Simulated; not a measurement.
# Sb2Te4In, a composed functional: a self-consistent calculation at fixed positions

Program: an electronic-structure code (development build), plane waves with its own PAW datasets. The cell is a known structure type with other elements put in, then strained and with its atoms displaced. It was generated, and needn't be a real material.

## Input

Lengths are in Å, energies in eV and positions fractional. Keys for the starting density, mixing and convergence are left out.

```yaml
crystal:
  lattice:
    - [4.295105, -0.000107, -0.001264]
    - [-2.147645, 3.717815, -0.000518]
    - [-2.151659, 1.235025, 13.849565]
  atoms:
    - { symbol: Sb, position: [0.440732, 0.583623, 0.296954] }
    - { symbol: Sb, position: [0.630477, 0.475772, 0.701671] }
    - { symbol: Te, position: [0.117304, 0.819176, 0.44366] }
    - { symbol: Te, position: [0.812571, 0.124206, 0.564865] }
    - { symbol: In, position: [0.969783, 0.010169, 0.986837] }
    - { symbol: Te, position: [0.28106, 0.689201, 0.860175] }
    - { symbol: Te, position: [0.675907, 0.345928, 0.147618] }
kpoints:
  mp_grid: { grid: [5, 5, 2], shift: [0.0, 0.0, 0.0] }
magnetization:
  spin_polarized: false
scf:
  occupations: { method: fermi_dirac, width: 0.0212 }
  lower_state_search: "off"
hamiltonian:
  pseudopotentials: { kind: paw }
  xc: { exchange: r2scan, correlation: pbe }
basis:
  ecutwfc: 500
```

## Result

- Free energy: -46586.0323 eV per cell, -6655.1475 eV per atom (its zero depends on the PAW datasets)
- Energy extrapolated to zero smearing: -46586.0309 eV per cell
- Valence electrons: 107
- k-points at the start of the run: 26
- Spin: not polarised

Electrons near each atom are the smooth valence density's integral over a sphere (radii in Å: Sb 1.40, Te 1.40, In 1.40). The spheres may overlap, only waves up to 11 Å⁻¹ are summed, and the values aren't ionic charges.

| Atom | Electrons |
|---|---|
| Sb 1 | 12.82 |
| Sb 2 | 12.88 |
| Te 3 | 14.08 |
| Te 4 | 14.06 |
| In 5 | 11.25 |
| Te 6 | 14.07 |
| Te 7 | 14.01 |

Long-wave Fourier components of the smooth valence density, as its integral over the cell times exp(-iG·r), in electrons:

| h k l | d, Å | Re | Im |
|---|---|---|---|
| 0 0 1 | 13.849 | -5.59 | 1.29 |
| 0 0 2 | 6.925 | 3.25 | 0.92 |
| 0 0 3 | 4.616 | -5.11 | 5.09 |
| 1 -1 -1 | 3.704 | 7.13 | 4.18 |
| 1 0 0 | 3.704 | -2.63 | 7.09 |
| 0 1 0 | 3.703 | -8.14 | 6.39 |
| 1 0 -1 | 3.661 | -1.07 | -7.08 |
| 1 -1 0 | 3.661 | -1.20 | -2.19 |
| 0 1 1 | 3.659 | -5.55 | 0.11 |
| 1 -1 -2 | 3.502 | 6.59 | 4.34 |
| 0 1 -1 | 3.501 | -1.34 | -5.35 |
| 1 0 1 | 3.501 | -3.46 | 1.36 |
| 0 0 4 | 3.462 | -2.76 | 4.66 |
| 1 0 -2 | 3.396 | -4.93 | -5.49 |

This state isn't known to be the ground state.
